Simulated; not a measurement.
# Ga2Sc3S8NaSe, a composed functional: a self-consistent calculation at fixed positions

Program: an electronic-structure code (development build), plane waves with its own PAW datasets. The cell is a crystal's, with a point defect. It was generated, and needn't be a real material.

## Input

Lengths are in Å, energies in eV and positions fractional. Keys for the starting density, mixing and convergence are left out.

```yaml
crystal:
  lattice:
    - [4.005972, 6.743887, 0.143938]
    - [-4.047901, 6.768094, 0.259093]
    - [-0.092233, 0.186373, 6.310516]
  atoms:
    - { symbol: Ga, position: [0.673345, 0.674121, 0.401194] }
    - { symbol: Ga, position: [0.305061, 0.36699, 0.574092] }
    - { symbol: Sc, position: [0.532885, 0.477569, 0.007228] }
    - { symbol: Sc, position: [0.006941, 0.526032, 0.99521] }
    - { symbol: Sc, position: [0.485817, 0.029155, 0.054207] }
    - { symbol: S, position: [0.683732, 0.65888, 0.769929] }
    - { symbol: S, position: [0.31186, 0.333276, 0.221796] }
    - { symbol: S, position: [0.341576, 0.835954, 0.221757] }
    - { symbol: S, position: [0.853044, 0.361104, 0.221938] }
    - { symbol: S, position: [0.802204, 0.850833, 0.202297] }
    - { symbol: S, position: [0.205805, 0.129084, 0.730956] }
    - { symbol: S, position: [0.145058, 0.661868, 0.756497] }
    - { symbol: S, position: [0.666643, 0.144936, 0.751739] }
    - { symbol: Na, position: [0.004201, 0.014921, 0.50541] }
    - { symbol: Se, position: [0.959105, 0.986283, 0.967903] }
kpoints:
  mp_grid: { grid: [3, 3, 3], shift: [0.0, 0.5, 0.5] }
magnetization:
  spin_polarized: false
scf:
  occupations: { method: fermi_dirac }
  lower_state_search: "off"
hamiltonian:
  pseudopotentials: { kind: paw }
  xc: { exchange: b88, correlation: pbe }
basis:
  ecutwfc: 420
```

## Result

- Free energy: -28235.2234 eV per cell, -1882.3482 eV per atom (its zero depends on the PAW datasets)
- Energy extrapolated to zero smearing: -28235.1497 eV per cell
- Valence electrons: 132
- k-points at the start of the run: 14
- Spin: not polarised

Electrons near each atom are the smooth valence density's integral over a sphere (radii in Å: Ga 1.40, Sc 1.40, S 1.32, Na 1.40, Se 1.40). The spheres may overlap, only waves up to 11 Å⁻¹ are summed, and the values aren't ionic charges.

| Atom | Electrons |
|---|---|
| Ga 1 | 12.01 |
| Ga 2 | 12.01 |
| Sc 3 | 9.28 |
| Sc 4 | 9.61 |
| Sc 5 | 9.65 |
| S 6 | 5.33 |
| S 7 | 5.50 |
| S 8 | 5.28 |
| S 9 | 5.33 |
| S 10 | 5.50 |
| S 11 | 5.20 |
| S 12 | 5.39 |
| S 13 | 5.26 |
| Na 14 | 8.29 |
| Se 15 | 14.91 |

Long-wave Fourier components of the smooth valence density, as its integral over the cell times exp(-iG·r), in electrons:

| h k l | d, Å | Re | Im |
|---|---|---|---|
| 0 1 0 | 6.929 | 1.09 | 1.77 |
| 1 0 0 | 6.899 | 3.57 | 3.54 |
| 1 1 0 | 6.747 | -4.14 | 6.16 |
| 0 0 1 | 6.300 | 17.8 | -1.08 |
| 0 1 1 | 4.795 | 14.6 | 2.55 |
| 1 1 1 | 4.747 | -6.26 | 13.3 |
| 1 0 1 | 4.666 | 13.7 | 14.3 |
| 1 0 -1 | 4.639 | -4.40 | -0.64 |
| 0 1 -1 | 4.539 | -0.91 | 0.19 |
| 1 1 -1 | 4.475 | 17.9 | -0.64 |
| 1 -1 0 | 4.026 | 30.9 | 0.32 |
| 1 2 0 | 3.935 | 31.0 | -0.11 |
| 2 1 0 | 3.919 | 30.4 | 9.75 |
| 0 2 0 | 3.464 | 23.1 | -0.62 |

This state isn't known to be the ground state.
